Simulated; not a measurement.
# Au2Pb2Tb2, r2SCAN +U: a self-consistent calculation at fixed positions

Program: an electronic-structure code (development build), plane waves with its own PAW datasets. The cell is strained, with displaced atoms. It was generated, and needn't be a real material.

## Input

Lengths are in Å, energies in eV and positions fractional. Keys for the starting density, mixing and convergence are left out.

```yaml
crystal:
  lattice:
    - [-3.4064, -0.009554, 3.498844]
    - [3.306303, -0.060037, 3.398746]
    - [-0.050483, 6.539065, -0.069591]
  atoms:
    - { symbol: Au, position: [0.997661, 0.494727, 0.25694] }
    - { symbol: Au, position: [0.499426, 0.006506, 0.747956] }
    - { symbol: Pb, position: [0.003589, 0.001426, 0.99201] }
    - { symbol: Pb, position: [0.494592, 0.491681, 0.500354] }
    - { symbol: Tb, position: [0.987604, 0.010919, 0.500027], spin: 6.0 }
    - { symbol: Tb, position: [0.493949, 0.500535, 0.000871], spin: -6.0 }
kpoints:
  mp_grid: { grid: [4, 4, 3], shift: [0.5, 0.5, 0.0] }
magnetization:
  spin_polarized: true
scf:
  occupations: { method: fermi_dirac }
hamiltonian:
  pseudopotentials: { kind: paw }
  xc: r2scan
  hubbard:
    projectors: all-electron-ortho-atomic
    sites: [{ species: Tb, l: f, u: 7.42, j: 0.61 }]
basis:
  ecutwfc: 500
```

## Result

- Free energy: -70086.7521 eV per cell, -11681.1253 eV per atom (its zero depends on the PAW datasets)
- Energy extrapolated to zero smearing: -70086.7445 eV per cell
- Valence electrons: 104
- k-points at the start of the run: 24
- Spin: collinear
- Total spin moment of the cell: about 0.0 μB

Electrons near each atom are the smooth valence density's integral over a sphere (radii in Å: Au 1.40, Pb 1.40, Tb 1.40). The spheres may overlap, only waves up to 11 Å⁻¹ are summed, and the values aren't ionic charges. The spin moments are the program's own, from other spheres that don't overlap.

| Atom | Electrons | Spin moment, μB |
|---|---|---|
| Au 1 | 18.07 | 0.00 |
| Au 2 | 18.09 | 0.00 |
| Pb 3 | 12.19 | 0.00 |
| Pb 4 | 12.20 | 0.00 |
| Tb 5 | 16.73 | 6.09 |
| Tb 6 | 16.70 | -6.09 |

Long-wave Fourier components of the smooth valence density, as its integral over the cell times exp(-iG·r), in electrons:

| h k l | d, Å | Re | Im |
|---|---|---|---|
| 0 0 1 | 6.537 | -0.98 | 0.55 |
| 1 0 0 | 4.881 | -0.02 | 0.17 |
| 0 1 0 | 4.739 | -0.02 | -2.77 |
| 1 0 -1 | 3.918 | -8.96 | 26.4 |
| 1 0 1 | 3.905 | -8.43 | -29.3 |
| 0 1 -1 | 3.884 | -7.94 | -27.4 |
| 0 1 1 | 3.791 | -7.70 | 29.8 |
| 1 1 0 | 3.447 | 16.2 | 0.89 |
| 1 -1 0 | 3.355 | 15.7 | 1.72 |
| 0 0 2 | 3.269 | 15.5 | 1.44 |
| 1 1 -1 | 3.076 | 1.70 | -0.91 |
| 1 1 1 | 3.023 | -0.33 | -0.25 |
| 1 -1 1 | 3.004 | 1.51 | -0.84 |
| 1 -1 -1 | 2.966 | 0.02 | -1.49 |

This state isn't known to be the ground state. An open f shell has many self-consistent states, and a run often ends in a higher one.
